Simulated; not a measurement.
# Nb2C2, r2SCAN with spin-orbit coupling: a self-consistent calculation at fixed positions

Program: an electronic-structure code (development build), plane waves with its own PAW datasets. The cell is a known structure type with other elements put in, at an estimated volume. It was generated, and needn't be a real material.

## Input

Lengths are in Å, energies in eV and positions fractional. Keys for the starting density, mixing and convergence are left out.

```yaml
crystal:
  lattice:
    - [2.254285, 2.254285, 4.50857]
    - [-2.254285, 2.254285, 0.0]
    - [2.254285, 2.254285, 0.0]
  atoms:
    - { symbol: Nb, position: [0.0, 0.0, 0.0], spin: 1, spin_axis: [0.70711, 0.70711, 0.0] }
    - { symbol: Nb, position: [0.5, 0.5, 0.0], spin: 1, spin_axis: [0.70711, 0.70711, 0.0] }
    - { symbol: C, position: [0.0, 0.5, 0.5] }
    - { symbol: C, position: [0.5, 0.0, 0.5] }
kpoints:
  mp_grid: { grid: [4, 6, 7], shift: [0.5, 0.5, 0.0] }
magnetization:
  noncollinear: true
  spin_orbit: true
scf:
  occupations: { method: fermi_dirac }
hamiltonian:
  pseudopotentials: { kind: paw_fr }
  xc: r2scan
basis:
  ecutwfc: 500
```

## Result

- Free energy: -9622.3734 eV per cell, -2405.5933 eV per atom (its zero depends on the PAW datasets)
- Energy extrapolated to zero smearing: -9622.3497 eV per cell
- Valence electrons: 34
- k-points at the start of the run: 42
- Spin: spinor wavefunctions, with every site's spin moment under 0.01 μB

Electrons near each atom are the smooth valence density's integral over a sphere (radii in Å: Nb 1.40, C 1.06). The spheres may overlap, only waves up to 11 Å⁻¹ are summed, and the values aren't ionic charges.

| Atom | Electrons |
|---|---|
| Nb 1 | 11.59 |
| Nb 2 | 11.59 |
| C 3 | 3.99 |
| C 4 | 3.99 |

Long-wave Fourier components of the smooth valence density, as its integral over the cell times exp(-iG·r), in electrons:

| h k l | d, Å | Re | Im |
|---|---|---|---|
| 0 0 1 | 2.603 | 7.25 | 0.00 |
| 1 1 0 | 2.603 | 7.25 | 0.00 |
| 1 -1 0 | 2.603 | 7.25 | 0.00 |
| 2 0 1 | 2.603 | 7.25 | 0.00 |
| 1 1 1 | 2.254 | 12.3 | 0.00 |
| 1 -1 1 | 2.254 | 12.3 | 0.00 |
| 2 0 0 | 2.254 | 12.3 | 0.00 |
| 3 1 1 | 1.594 | 5.45 | 0.00 |
| 3 -1 1 | 1.594 | 5.45 | 0.00 |
| 0 2 0 | 1.594 | 5.44 | 0.00 |
| 1 1 -1 | 1.594 | 5.44 | 0.00 |
| 1 -1 -1 | 1.594 | 5.44 | 0.00 |
| 2 0 2 | 1.594 | 5.43 | 0.00 |
| 2 0 -1 | 1.359 | 2.03 | 0.00 |

This state isn't known to be the ground state.
